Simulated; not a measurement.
# Tl4Pd2Sr2, r2SCAN with spin-orbit coupling: a self-consistent calculation at fixed positions

Program: an electronic-structure code (development build), plane waves with its own PAW datasets. The cell matches entry 4313943 of the Crystallography Open Database, at 0.982 times its volume per atom.

## Input

Lengths are in Å, energies in eV and positions fractional. Keys for the starting density, mixing and convergence are left out.

```yaml
crystal:
  lattice:
    - [4.468659, 0.0, 0.0]
    - [2.23433, -5.470529, 0.0]
    - [0.0, 0.0, -8.098451]
  atoms:
    - { symbol: Tl, position: [0.14675, 0.7065, 0.44842] }
    - { symbol: Tl, position: [0.85325, 0.2935, 0.94842] }
    - { symbol: Tl, position: [0.85325, 0.2935, 0.55158] }
    - { symbol: Tl, position: [0.14675, 0.7065, 0.05158] }
    - { symbol: Pd, position: [0.28169, 0.43662, 0.75], spin: 1, spin_axis: [0.0, 0.0, -1.0] }
    - { symbol: Pd, position: [0.71831, 0.56338, 0.25], spin: 1, spin_axis: [0.0, 0.0, -1.0] }
    - { symbol: Sr, position: [0.43484, 0.13032, 0.25] }
    - { symbol: Sr, position: [0.56516, 0.86968, 0.75] }
kpoints:
  mp_grid: { grid: [4, 4, 3], shift: [0.0, 0.0, 0.0] }
magnetization:
  noncollinear: true
  spin_orbit: true
scf:
  occupations: { method: fermi_dirac }
hamiltonian:
  pseudopotentials: { kind: paw_fr }
  xc: r2scan
basis:
  ecutwfc: 500
```

## Result

- Free energy: -66765.4507 eV per cell, -8345.6813 eV per atom (its zero depends on the PAW datasets)
- Energy extrapolated to zero smearing: -66765.3871 eV per cell
- Valence electrons: 108
- k-points at the start of the run: 14
- Spin: spinor wavefunctions, with every site's spin moment under 0.01 μB

Electrons near each atom are the smooth valence density's integral over a sphere (radii in Å: Tl 1.40, Pd 1.40, Sr 1.40). The spheres may overlap, only waves up to 11 Å⁻¹ are summed, and the values aren't ionic charges.

| Atom | Electrons |
|---|---|
| Tl 1 | 11.42 |
| Tl 2 | 11.42 |
| Tl 3 | 11.42 |
| Tl 4 | 11.42 |
| Pd 5 | 17.34 |
| Pd 6 | 17.34 |
| Sr 7 | 8.03 |
| Sr 8 | 8.03 |

Long-wave Fourier components of the smooth valence density, as its integral over the cell times exp(-iG·r), in electrons:

| h k l | d, Å | Re | Im |
|---|---|---|---|
| 0 1 0 | 5.471 | -30.2 | 0.00 |
| 0 1 1 | 4.533 | 13.5 | 0.00 |
| 0 1 -1 | 4.533 | -13.5 | 0.00 |
| 1 0 0 | 4.137 | 5.05 | 0.00 |
| 1 1 0 | 4.137 | 5.05 | 0.00 |
| 0 0 2 | 4.049 | -11.8 | 0.00 |
| 1 0 1 | 3.684 | 13.4 | 0.00 |
| 1 0 -1 | 3.684 | -13.4 | 0.00 |
| 1 1 1 | 3.684 | -13.4 | 0.00 |
| 1 1 -1 | 3.684 | 13.4 | 0.00 |
| 0 1 2 | 3.255 | 9.64 | 0.00 |
| 0 1 -2 | 3.255 | 9.64 | 0.00 |
| 1 0 2 | 2.894 | 25.5 | 0.00 |
| 1 0 -2 | 2.894 | 25.5 | 0.00 |

This state isn't known to be the ground state.
